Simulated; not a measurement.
# Ba2Au4S4, r2SCAN50: a self-consistent calculation at fixed positions

Program: an electronic-structure code (development build), plane waves with its own PAW datasets. The cell is strained, with displaced atoms. It was generated, and needn't be a real material.

## Input

Lengths are in Å, energies in eV and positions fractional. Keys for the starting density, mixing and convergence are left out.

```yaml
crystal:
  lattice:
    - [-0.057764, 6.134862, 0.057369]
    - [6.429285, -0.057764, 0.038719]
    - [3.147018, 2.981145, -6.294822]
  atoms:
    - { symbol: Ba, position: [0.381349, 0.602688, 0.74367] }
    - { symbol: Ba, position: [0.626781, 0.349188, 0.259719] }
    - { symbol: Au, position: [0.999575, 0.487806, 0.505543] }
    - { symbol: Au, position: [0.516653, 0.997888, 0.990406] }
    - { symbol: Au, position: [0.000909, 0.001812, 0.490603] }
    - { symbol: Au, position: [0.991955, 0.985519, 0.007766] }
    - { symbol: S, position: [0.137893, 0.352062, 0.24116] }
    - { symbol: S, position: [0.391698, 0.121159, 0.739652] }
    - { symbol: S, position: [0.864092, 0.630569, 0.761057] }
    - { symbol: S, position: [0.634797, 0.864433, 0.262577] }
kpoints:
  mp_grid: { grid: [2, 2, 2], shift: [0, 0, 0] }
magnetization:
  spin_polarized: false
scf:
  occupations: { method: fermi_dirac, width: 0.0246 }
hamiltonian:
  pseudopotentials: { kind: paw }
  xc: r2scan50
basis:
  ecutwfc: 500
```

## Result

The hybrid ran on the mesh above. Its free energy and density were then corrected to a 3×3×3 mesh, by adding the change that an r2SCAN run showed between the two meshes.

- Free energy: -68193.0614 eV per cell, -6819.3061 eV per atom (its zero depends on the PAW datasets)
- Valence electrons: 120
- k-points at the start of the run: 8
- Spin: not polarised

Electrons near each atom are the smooth valence density's integral over a sphere (radii in Å: Ba 1.40, Au 1.40, S 1.32). The spheres may overlap, only waves up to 11 Å⁻¹ are summed, and the values aren't ionic charges.

| Atom | Electrons |
|---|---|
| Ba 1 | 7.34 |
| Ba 2 | 7.34 |
| Au 3 | 17.91 |
| Au 4 | 18.11 |
| Au 5 | 18.14 |
| Au 6 | 18.08 |
| S 7 | 5.68 |
| S 8 | 5.64 |
| S 9 | 5.55 |
| S 10 | 5.72 |

Long-wave Fourier components of the smooth valence density, as its integral over the cell times exp(-iG·r), in electrons:

| h k l | d, Å | Re | Im |
|---|---|---|---|
| 0 0 1 | 6.342 | -0.87 | -0.21 |
| 0 1 0 | 5.763 | 23.8 | -1.26 |
| 0 1 1 | 5.705 | 22.2 | 0.34 |
| 1 0 0 | 5.562 | 22.3 | 3.28 |
| 1 0 1 | 5.482 | -22.3 | -0.51 |
| 1 -1 0 | 4.479 | 1.53 | 2.27 |
| 1 1 1 | 4.397 | -0.72 | 1.81 |
| 1 -1 -1 | 3.667 | -4.37 | 2.39 |
| 1 1 0 | 3.651 | -4.81 | 2.94 |
| 1 -1 1 | 3.650 | 4.67 | -2.48 |
| 1 1 2 | 3.577 | 4.45 | 0.37 |
| 0 1 -1 | 3.553 | 32.7 | 4.78 |
| 0 1 2 | 3.512 | 31.2 | 3.84 |
| 1 0 -1 | 3.511 | -30.9 | 4.28 |

This state isn't known to be the ground state.
